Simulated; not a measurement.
# Si4Ta4Rh4, PBE: a self-consistent calculation at fixed positions

Program: an electronic-structure code (development build), plane waves with its own PAW datasets. The cell is strained, with displaced atoms. It was generated, and needn't be a real material.

## Input

Lengths are in Å, energies in eV and positions fractional. Keys for the starting density, mixing and convergence are left out.

```yaml
crystal:
  lattice:
    - [6.738496, -0.202817, 0.451721]
    - [-0.119377, 3.812042, -0.015834]
    - [0.517854, -0.030841, 7.191448]
  atoms:
    - { symbol: Si, position: [0.774806, 0.240491, 0.635932] }
    - { symbol: Si, position: [0.73222, 0.742229, 0.138717] }
    - { symbol: Si, position: [0.267228, 0.246695, 0.8686] }
    - { symbol: Si, position: [0.225041, 0.744846, 0.370077] }
    - { symbol: Ta, position: [0.024021, 0.227998, 0.168261] }
    - { symbol: Ta, position: [0.46869, 0.750217, 0.67367] }
    - { symbol: Ta, position: [0.514129, 0.232713, 0.329939] }
    - { symbol: Ta, position: [0.975272, 0.745224, 0.828811] }
    - { symbol: Rh, position: [0.156595, 0.240433, 0.555659] }
    - { symbol: Rh, position: [0.359255, 0.746268, 0.059033] }
    - { symbol: Rh, position: [0.652323, 0.250673, 0.937426] }
    - { symbol: Rh, position: [0.850527, 0.750153, 0.437675] }
kpoints:
  mp_grid: { grid: [3, 5, 3], shift: [0.5, 0.5, 0.5] }
magnetization:
  spin_polarized: false
scf:
  occupations: { method: fermi_dirac }
  lower_state_search: "off"
hamiltonian:
  pseudopotentials: { kind: paw }
  xc: pbe
basis:
  ecutwfc: 420
```

## Result

- Free energy: -67891.5026 eV per cell, -5657.6252 eV per atom (its zero depends on the PAW datasets)
- Energy extrapolated to zero smearing: -67891.4097 eV per cell
- Valence electrons: 136
- k-points at the start of the run: 23
- Spin: not polarised

Electrons near each atom are the smooth valence density's integral over a sphere (radii in Å: Si 1.40, Ta 1.40, Rh 1.40). The spheres may overlap, only waves up to 11 Å⁻¹ are summed, and the values aren't ionic charges.

| Atom | Electrons |
|---|---|
| Si 1 | 4.07 |
| Si 2 | 3.96 |
| Si 3 | 3.97 |
| Si 4 | 4.13 |
| Ta 5 | 11.11 |
| Ta 6 | 11.13 |
| Ta 7 | 11.14 |
| Ta 8 | 11.09 |
| Rh 9 | 16.68 |
| Rh 10 | 16.59 |
| Rh 11 | 16.62 |
| Rh 12 | 16.62 |

Long-wave Fourier components of the smooth valence density, as the integral over the cell of the density times exp(-iG·r), in electrons:

| h k l | d, Å | Re | Im |
|---|---|---|---|
| 0 0 1 | 7.141 | 0.10 | -0.08 |
| 1 0 0 | 6.679 | -0.74 | -0.86 |
| 1 0 1 | 5.253 | -13.5 | 1.24 |
| 1 0 -1 | 4.573 | -13.0 | 1.66 |
| 0 1 0 | 3.807 | 2.28 | 0.15 |
| 0 0 2 | 3.570 | 17.8 | 1.25 |
| 1 -1 0 | 3.397 | 1.34 | -0.39 |
| 0 1 -1 | 3.362 | 3.24 | 1.49 |
| 0 1 1 | 3.356 | -5.28 | -1.10 |
| 1 0 2 | 3.347 | -23.7 | 0.02 |
| 2 0 0 | 3.340 | 8.15 | 2.42 |
| 1 1 0 | 3.224 | -0.13 | -0.59 |
| 2 0 1 | 3.199 | 9.37 | -1.42 |
| 1 -1 1 | 3.157 | -27.3 | 0.02 |

This state isn't known to be the ground state.
